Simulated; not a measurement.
# BaP2O8Hf, PBE: a self-consistent calculation at fixed positions

Program: an electronic-structure code (development build), plane waves with its own PAW datasets. The cell is a slab in vacuum. It was generated, and needn't be a real material.

## Input

Lengths are in Å, energies in eV and positions fractional. Keys for the starting density, mixing and convergence are left out.

```yaml
crystal:
  lattice:
    - [5.138058, 0.0, 0.0]
    - [0.002214, 7.737745, 0.0]
    - [0.0, 0.0, 14.390705]
  atoms:
    - { symbol: Ba, position: [0.748788, 0.001429, 0.159777] }
    - { symbol: P, position: [0.246114, 0.728066, 0.259858] }
    - { symbol: P, position: [0.250956, 0.266593, 0.051615] }
    - { symbol: O, position: [0.245379, 0.931833, 0.258773] }
    - { symbol: O, position: [0.240852, 0.072715, 0.0539] }
    - { symbol: Hf, position: [0.742575, 0.499751, 0.157368] }
    - { symbol: O, position: [0.010312, 0.664906, 0.208439] }
    - { symbol: O, position: [0.745432, 0.663206, 0.047493] }
    - { symbol: O, position: [0.481581, 0.666338, 0.209205] }
    - { symbol: O, position: [0.746218, 0.330984, 0.26086] }
    - { symbol: O, position: [0.488683, 0.333171, 0.102179] }
    - { symbol: O, position: [0.016899, 0.337007, 0.102138] }
kpoints:
  mp_grid: { grid: [4, 3, 1], shift: [0.0, 0.5, 0.0] }
magnetization:
  spin_polarized: false
scf:
  occupations: { method: fermi_dirac }
  lower_state_search: "off"
hamiltonian:
  pseudopotentials: { kind: paw }
  xc: pbe
basis:
  ecutwfc: 420
```

## Result

- Free energy: -27724.7872 eV per cell, -2310.3989 eV per atom (its zero depends on the PAW datasets)
- Energy extrapolated to zero smearing: -27724.6743 eV per cell
- Valence electrons: 94
- k-points at the start of the run: 7
- Spin: not polarised

Electrons near each atom are the smooth valence density's integral over a sphere (radii in Å: Ba 1.40, P 1.39, O 0.95, Hf 1.40). The spheres may overlap, only waves up to 11 Å⁻¹ are summed, and the values aren't ionic charges.

| Atom | Electrons |
|---|---|
| Ba 1 | 7.27 |
| P 2 | 8.49 |
| P 3 | 8.72 |
| O 4 | 5.74 |
| O 5 | 5.83 |
| Hf 6 | 24.76 |
| O 7 | 5.97 |
| O 8 | 5.47 |
| O 9 | 5.99 |
| O 10 | 5.51 |
| O 11 | 5.96 |
| O 12 | 5.95 |

Long-wave Fourier components of the smooth valence density, as its integral over the cell times exp(-iG·r), in electrons:

| h k l | d, Å | Re | Im |
|---|---|---|---|
| 0 0 1 | 14.391 | 46.3 | -69.5 |
| 0 1 0 | 7.738 | -24.0 | -0.35 |
| 0 0 2 | 7.195 | -22.4 | -52.8 |
| 0 1 1 | 6.815 | -9.49 | 13.2 |
| 0 1 -1 | 6.815 | -17.3 | -26.1 |
| 0 1 2 | 5.269 | 3.32 | 9.39 |
| 0 1 -2 | 5.269 | 13.8 | -33.3 |
| 1 0 0 | 5.138 | -0.80 | 20.1 |
| 1 0 1 | 4.839 | 17.1 | 12.2 |
| 1 0 -1 | 4.839 | -17.9 | 10.8 |
| 0 0 3 | 4.797 | -27.9 | -4.65 |
| 1 1 0 | 4.281 | 1.40 | -28.6 |
| 1 -1 0 | 4.280 | 1.22 | -28.7 |
| 1 0 2 | 4.181 | 21.1 | -8.28 |

This state isn't known to be the ground state.
